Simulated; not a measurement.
# Bi4Fe4O12, PBE +U: a self-consistent calculation at fixed positions

Program: an electronic-structure code (development build), plane waves with its own PAW datasets. The cell matches entry 2102909 of the Crystallography Open Database, at 1.036 times its volume per atom.

## Input

Lengths are in Å, energies in eV and positions fractional. Keys for the starting density, mixing and convergence are left out.

```yaml
crystal:
  lattice:
    - [0.0, 3.25920417, 9.35606338]
    - [-2.82254767, -1.62959197, 9.35606338]
    - [2.82254767, -1.62959197, 9.35606338]
  atoms:
    - { symbol: Bi, position: [0.0, 0.0, 0.0] }
    - { symbol: Bi, position: [0.5, 0.5, 0.5] }
    - { symbol: Bi, position: [0.25, 0.25, 0.25] }
    - { symbol: Bi, position: [0.75, 0.75, 0.75] }
    - { symbol: Fe, position: [0.110105, 0.110105, 0.110105], spin: 2.8 }
    - { symbol: Fe, position: [0.610105, 0.610105, 0.610105], spin: 2.8 }
    - { symbol: Fe, position: [0.360105, 0.360105, 0.360105], spin: 2.8 }
    - { symbol: Fe, position: [0.860105, 0.860105, 0.860105], spin: 2.8 }
    - { symbol: O, position: [0.494015, 0.029015, 0.904715] }
    - { symbol: O, position: [0.994015, 0.529015, 0.404715] }
    - { symbol: O, position: [0.404715, 0.994015, 0.529015] }
    - { symbol: O, position: [0.904715, 0.494015, 0.029015] }
    - { symbol: O, position: [0.029015, 0.904715, 0.494015] }
    - { symbol: O, position: [0.529015, 0.404715, 0.994015] }
    - { symbol: O, position: [0.279015, 0.744015, 0.154715] }
    - { symbol: O, position: [0.779015, 0.244015, 0.654715] }
    - { symbol: O, position: [0.244015, 0.654715, 0.779015] }
    - { symbol: O, position: [0.744015, 0.154715, 0.279015] }
    - { symbol: O, position: [0.154715, 0.279015, 0.744015] }
    - { symbol: O, position: [0.654715, 0.779015, 0.244015] }
  symmetry: { detect: false, time_reversal: true }
kpoints:
  mp_grid: { grid: [4, 4, 4], shift: [0.5, 0.5, 0.5] }
magnetization:
  spin_polarized: true
scf:
  occupations: { method: fermi_dirac, width: 0.0183 }
hamiltonian:
  pseudopotentials: { kind: paw }
  xc: pbe
  hubbard:
    projectors: all-electron-ortho-atomic
    sites: [{ species: Fe, l: d, u_eff: 5.94 }]
basis:
  ecutwfc: 420
```

## Result

- Free energy: -74302.6647 eV per cell, -3715.1332 eV per atom (its zero depends on the PAW datasets)
- Energy extrapolated to zero smearing: -74302.6647 eV per cell
- Valence electrons: 196
- k-points at the start of the run: 32
- Spin: collinear
- Total spin moment of the cell: about 0.0 μB

Electrons near each atom are the smooth valence density's integral over a sphere (radii in Å: Bi 1.40, Fe 1.40, O 0.95). The spheres may overlap, only waves up to 11 Å⁻¹ are summed, and the values aren't ionic charges. The spin moments are the program's own, from other spheres that don't overlap.

| Atom | Electrons | Spin moment, μB |
|---|---|---|
| Bi 1 | 12.63 | 0.00 |
| Bi 2 | 12.63 | 0.00 |
| Bi 3 | 12.63 | 0.00 |
| Bi 4 | 12.63 | 0.00 |
| Fe 5 | 15.63 | -3.89 |
| Fe 6 | 15.63 | -3.89 |
| Fe 7 | 15.63 | 3.89 |
| Fe 8 | 15.63 | 3.89 |
| O 9 | 5.67 | -0.04 |
| O 10 | 5.67 | -0.04 |
| O 11 | 5.67 | -0.04 |
| O 12 | 5.67 | -0.04 |
| O 13 | 5.67 | -0.04 |
| O 14 | 5.67 | -0.04 |
| O 15 | 5.67 | 0.04 |
| O 16 | 5.67 | 0.04 |
| O 17 | 5.67 | 0.04 |
| O 18 | 5.67 | 0.04 |
| O 19 | 5.67 | 0.04 |
| O 20 | 5.67 | 0.04 |

Long-wave Fourier components of the smooth valence density, as its integral over the cell times exp(-iG·r), in electrons:

| h k l | d, Å | Re | Im |
|---|---|---|---|
| 2 1 1 | 4.011 | -19.2 | -32.3 |
| 1 1 2 | 4.011 | -19.2 | -32.3 |
| 1 2 1 | 4.011 | -19.2 | -32.3 |
| 3 2 3 | 2.850 | 52.5 | 17.1 |
| 3 3 2 | 2.850 | 52.5 | 17.1 |
| 2 3 3 | 2.850 | 52.5 | 17.1 |
| 1 0 -1 | 2.822 | 53.0 | 0.00 |
| 1 -1 0 | 2.822 | 53.0 | 0.00 |
| 0 1 -1 | 2.822 | 53.0 | 0.00 |
| 3 1 2 | 2.417 | 17.5 | -13.5 |
| 3 2 1 | 2.417 | -17.5 | 13.5 |
| 2 1 3 | 2.417 | -17.5 | 13.5 |
| 2 3 1 | 2.417 | 17.5 | -13.5 |
| 1 2 3 | 2.417 | 17.5 | -13.5 |

This state isn't known to be the ground state.
